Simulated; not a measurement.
# K2Cl6, HSE06: a self-consistent calculation at fixed positions

Program: an electronic-structure code (development build), plane waves with its own PAW datasets. The cell is a known structure type with other elements put in, at an estimated volume. It was generated, and needn't be a real material.

## Input

Lengths are in Å, energies in eV and positions fractional. Keys for the starting density, mixing and convergence are left out.

```yaml
crystal:
  lattice:
    - [3.818876, 6.614485, 0.0]
    - [-3.818876, 6.614485, 0.0]
    - [0.0, 0.0, 4.334512]
  atoms:
    - { symbol: K, position: [0.3333, 0.3334, 0.25] }
    - { symbol: K, position: [0.6666, 0.6667, 0.75] }
    - { symbol: Cl, position: [0.3882, 0.9136, 0.25] }
    - { symbol: Cl, position: [0.0864, 0.3018, 0.75] }
    - { symbol: Cl, position: [0.6982, 0.3882, 0.25] }
    - { symbol: Cl, position: [0.6118, 0.0864, 0.75] }
    - { symbol: Cl, position: [0.9136, 0.6982, 0.25] }
    - { symbol: Cl, position: [0.3018, 0.6118, 0.75] }
kpoints:
  mp_grid: { grid: [2, 2, 3], shift: [0, 0, 0] }
magnetization:
  spin_polarized: false
scf:
  occupations: { method: fermi_dirac }
hamiltonian:
  pseudopotentials: { kind: paw }
  xc: hse06
basis:
  ecutwfc: 420
```

## Result

The hybrid ran on the mesh above. Its free energy and density were then corrected to a 3×3×4 mesh, by adding the change that a PBE run showed between the two meshes.

- Free energy: -9559.0269 eV per cell, -1194.8784 eV per atom (its zero depends on the PAW datasets)
- Valence electrons: 60
- k-points at the start of the run: 8
- Spin: not polarised

Electrons near each atom are the smooth valence density's integral over a sphere (radii in Å: K 1.40, Cl 1.28). The spheres may overlap, only waves up to 11 Å⁻¹ are summed, and the values aren't ionic charges.

| Atom | Electrons |
|---|---|
| K 1 | 7.92 |
| K 2 | 7.92 |
| Cl 3 | 5.99 |
| Cl 4 | 5.99 |
| Cl 5 | 5.99 |
| Cl 6 | 5.99 |
| Cl 7 | 5.99 |
| Cl 8 | 5.99 |

Long-wave Fourier components of the smooth valence density, as its integral over the cell times exp(-iG·r), in electrons:

| h k l | d, Å | Re | Im |
|---|---|---|---|
| 1 0 0 | 6.614 | -10.4 | 0.00 |
| 0 1 0 | 6.614 | -10.4 | 0.00 |
| 1 1 0 | 6.614 | -10.4 | 0.00 |
| 1 -1 0 | 3.819 | 1.87 | 0.01 |
| 2 1 0 | 3.819 | 1.88 | 0.00 |
| 1 2 0 | 3.819 | 1.88 | 0.00 |
| 0 1 1 | 3.625 | -3.06 | 0.00 |
| 0 1 -1 | 3.625 | 3.06 | 0.00 |
| 1 0 1 | 3.625 | -3.06 | 0.00 |
| 1 0 -1 | 3.625 | 3.06 | 0.00 |
| 1 1 1 | 3.625 | 3.06 | 0.00 |
| 1 1 -1 | 3.625 | -3.06 | 0.00 |
| 2 0 0 | 3.307 | -6.73 | 0.00 |
| 0 2 0 | 3.307 | -6.73 | 0.00 |

This state isn't known to be the ground state.
